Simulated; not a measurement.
# Sb4V2O10, PBE: a self-consistent calculation at fixed positions

Program: an electronic-structure code (development build), plane waves with its own PAW datasets. The cell matches entry 9004154 of the Crystallography Open Database, at 1.000 times its volume per atom.

## Input

Lengths are in Å, energies in eV and positions fractional. Keys for the starting density, mixing and convergence are left out.

```yaml
crystal:
  lattice:
    - [8.9945, 2.3962, 0.0]
    - [8.9945, -2.3962, 0.0]
    - [0.4937, 0.0, -5.4778]
  atoms:
    - { symbol: Sb, position: [0.88154, 0.44098, 0.8486] }
    - { symbol: Sb, position: [0.55902, 0.11846, 0.6514] }
    - { symbol: Sb, position: [0.11846, 0.55902, 0.1514] }
    - { symbol: Sb, position: [0.44098, 0.88154, 0.3486] }
    - { symbol: V, position: [0.37157, 0.62843, 0.75] }
    - { symbol: V, position: [0.62843, 0.37157, 0.25] }
    - { symbol: O, position: [0.0412, 0.9588, 0.75] }
    - { symbol: O, position: [0.9588, 0.0412, 0.25] }
    - { symbol: O, position: [0.5673, 0.5761, 0.978] }
    - { symbol: O, position: [0.4239, 0.4327, 0.522] }
    - { symbol: O, position: [0.4327, 0.4239, 0.022] }
    - { symbol: O, position: [0.5761, 0.5673, 0.478] }
    - { symbol: O, position: [0.6204, 0.792, 0.6488] }
    - { symbol: O, position: [0.208, 0.3796, 0.8512] }
    - { symbol: O, position: [0.3796, 0.208, 0.3512] }
    - { symbol: O, position: [0.792, 0.6204, 0.1488] }
kpoints:
  mp_grid: { grid: [4, 4, 4], shift: [0.0, 0.0, 0.0] }
magnetization:
  spin_polarized: false
scf:
  occupations: { method: fermi_dirac, width: 0.0816 }
  lower_state_search: "off"
hamiltonian:
  pseudopotentials: { kind: paw }
  xc: pbe
basis:
  ecutwfc: 420
```

## Result

- Free energy: -37438.6829 eV per cell, -2339.9177 eV per atom (its zero depends on the PAW datasets)
- Energy extrapolated to zero smearing: -37438.6328 eV per cell
- Valence electrons: 146
- k-points at the start of the run: 24
- Spin: not polarised

Electrons near each atom are the smooth valence density's integral over a sphere (radii in Å: Sb 1.40, V 1.40, O 0.95). The spheres may overlap, only waves up to 11 Å⁻¹ are summed, and the values aren't ionic charges.

| Atom | Electrons |
|---|---|
| Sb 1 | 13.35 |
| Sb 2 | 13.35 |
| Sb 3 | 13.35 |
| Sb 4 | 13.35 |
| V 5 | 13.88 |
| V 6 | 13.88 |
| O 7 | 5.73 |
| O 8 | 5.73 |
| O 9 | 5.77 |
| O 10 | 5.77 |
| O 11 | 5.77 |
| O 12 | 5.77 |
| O 13 | 5.76 |
| O 14 | 5.76 |
| O 15 | 5.76 |
| O 16 | 5.76 |

Long-wave Fourier components of the smooth valence density, as its integral over the cell times exp(-iG·r), in electrons:

| h k l | d, Å | Re | Im |
|---|---|---|---|
| 1 1 0 | 8.958 | 6.26 | 0.00 |
| 0 1 0 | 4.630 | -32.5 | 0.00 |
| 1 0 0 | 4.630 | -32.5 | 0.00 |
| 2 2 0 | 4.479 | 8.13 | 0.00 |
| 1 2 0 | 3.738 | 12.2 | 0.00 |
| 2 1 0 | 3.738 | 12.2 | 0.00 |
| 0 1 1 | 3.577 | -26.0 | 0.00 |
| 1 0 1 | 3.577 | 26.0 | 0.00 |
| 0 1 -1 | 3.496 | -23.0 | 0.00 |
| 1 0 -1 | 3.496 | 23.0 | 0.00 |
| 1 2 1 | 3.171 | -36.2 | 0.00 |
| 2 1 1 | 3.171 | 36.2 | 0.00 |
| 1 2 -1 | 3.010 | 39.0 | 0.00 |
| 2 1 -1 | 3.010 | -39.0 | 0.00 |

This state isn't known to be the ground state.
